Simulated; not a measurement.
# NbKO3, r2SCAN0: a self-consistent calculation at fixed positions

Program: an electronic-structure code (development build), plane waves with its own PAW datasets. The cell matches entry 2310011 of the Crystallography Open Database, at 0.982 times its volume per atom.

## Input

Lengths are in Å, energies in eV and positions fractional. Keys for the starting density, mixing and convergence are left out.

```yaml
crystal:
  lattice:
    - [-2.831525, 0.0, 2.842956]
    - [0.0, -3.947335, 0.0]
    - [2.831525, 0.0, 2.842956]
  atoms:
    - { symbol: Nb, position: [0.0, 0.0, 0.0], spin: 1.0 }
    - { symbol: K, position: [0.517, 0.5, 0.517] }
    - { symbol: O, position: [0.021, 0.5, 0.021] }
    - { symbol: O, position: [0.031, 0.0, 0.539] }
    - { symbol: O, position: [0.539, 0.0, 0.031] }
kpoints:
  mp_grid: { grid: [3, 3, 3], shift: [0, 0, 0] }
magnetization:
  spin_polarized: true
scf:
  occupations: { method: fermi_dirac }
hamiltonian:
  pseudopotentials: { kind: paw }
  xc: r2scan0
basis:
  ecutwfc: 500
```

## Result

The hybrid ran on the mesh above. Its free energy and density were then corrected to a 5×5×5 mesh, by adding the change that an r2SCAN run showed between the two meshes.

- Free energy: -7815.5536 eV per cell, -1563.1107 eV per atom (its zero depends on the PAW datasets)
- Valence electrons: 40
- k-points at the start of the run: 8
- Spin: collinear, with every site's spin moment under 0.01 μB

Electrons near each atom are the smooth valence density's integral over a sphere (radii in Å: Nb 1.40, K 1.40, O 0.95). The spheres may overlap, only waves up to 11 Å⁻¹ are summed, and the values aren't ionic charges.

| Atom | Electrons |
|---|---|
| Nb 1 | 12.07 |
| K 2 | 7.93 |
| O 3 | 5.84 |
| O 4 | 5.84 |
| O 5 | 5.84 |

Long-wave Fourier components of the smooth valence density, as its integral over the cell times exp(-iG·r), in electrons:

| h k l | d, Å | Re | Im |
|---|---|---|---|
| 0 0 1 | 4.012 | 7.40 | 0.28 |
| 1 0 0 | 4.012 | 7.40 | 0.28 |
| 0 1 0 | 3.947 | 7.24 | 0.00 |
| 1 0 1 | 2.843 | 7.16 | 1.67 |
| 1 0 -1 | 2.832 | 6.52 | 0.00 |
| 0 1 1 | 2.814 | 6.51 | 0.33 |
| 0 1 -1 | 2.814 | 6.51 | -0.33 |
| 1 1 0 | 2.814 | 6.51 | 0.33 |
| 1 -1 0 | 2.814 | 6.51 | 0.33 |
| 1 1 1 | 2.307 | -9.06 | 4.92 |
| 1 -1 1 | 2.307 | -9.06 | 4.92 |
| 1 1 -1 | 2.301 | -9.94 | 0.00 |
| 1 -1 -1 | 2.301 | -9.94 | 0.00 |
| 0 0 2 | 2.006 | 15.2 | -4.10 |

This state isn't known to be the ground state.
